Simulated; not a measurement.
# Ag2Gd2, PBE: a self-consistent calculation at fixed positions

Program: an electronic-structure code (development build), plane waves with its own PAW datasets. The cell matches entry 1509360 of the Crystallography Open Database, at 0.962 times its volume per atom.

## Input

Lengths are in Å, energies in eV and positions fractional. Keys for the starting density, mixing and convergence are left out.

```yaml
crystal:
  lattice:
    - [7.18692968, 0.0, 0.0]
    - [0.0, 3.59346484, 0.0]
    - [0.0, 0.0, 3.59346484]
  atoms:
    - { symbol: Ag, position: [0.0, 0.0, 0.0] }
    - { symbol: Ag, position: [0.5, 0.0, 0.0] }
    - { symbol: Gd, position: [0.25, 0.5, 0.5] }
    - { symbol: Gd, position: [0.75, 0.5, 0.5] }
kpoints:
  mp_grid: { grid: [3, 5, 5], shift: [0.0, 0.0, 0.0] }
magnetization:
  spin_polarized: true
scf:
  occupations: { method: methfessel_paxton, width: 0.0123 }
hamiltonian:
  pseudopotentials: { kind: paw }
  xc: pbe
basis:
  ecutwfc: 420
```

## Result

- Free energy: -33846.7066 eV per cell, -8461.6767 eV per atom (its zero depends on the PAW datasets)
- Energy extrapolated to zero smearing: -33846.7066 eV per cell
- Valence electrons: 74
- k-points at the start of the run: 12
- Spin: collinear
- Total spin moment of the cell: about 14.4 μB

Electrons near each atom are the smooth valence density's integral over a sphere (radii in Å: Ag 1.40, Gd 1.40). The spheres may overlap, only waves up to 11 Å⁻¹ are summed, and the values aren't ionic charges. The spin moments are the program's own, from other spheres that don't overlap.

| Atom | Electrons | Spin moment, μB |
|---|---|---|
| Ag 1 | 18.16 | 0.02 |
| Ag 2 | 18.16 | 0.02 |
| Gd 3 | 15.72 | 7.01 |
| Gd 4 | 15.72 | 7.01 |

Long-wave Fourier components of the smooth valence density, as its integral over the cell times exp(-iG·r), in electrons:

| h k l | d, Å | Re | Im |
|---|---|---|---|
| 0 0 1 | 3.594 | 4.54 | 0.00 |
| 0 1 0 | 3.594 | 4.54 | 0.00 |
| 2 0 0 | 3.594 | 4.54 | 0.00 |
| 0 1 1 | 2.541 | 39.6 | 0.00 |
| 0 1 -1 | 2.541 | 39.6 | 0.00 |
| 2 0 1 | 2.541 | 39.6 | 0.00 |
| 2 0 -1 | 2.541 | 39.6 | 0.00 |
| 2 1 0 | 2.541 | 39.6 | 0.00 |
| 2 -1 0 | 2.541 | 39.6 | 0.00 |
| 2 1 1 | 2.075 | 3.40 | 0.00 |
| 2 1 -1 | 2.075 | 3.40 | 0.00 |
| 2 -1 1 | 2.075 | 3.40 | 0.00 |
| 2 -1 -1 | 2.075 | 3.40 | 0.00 |
| 0 0 2 | 1.797 | 24.9 | 0.00 |

This state isn't known to be the ground state.
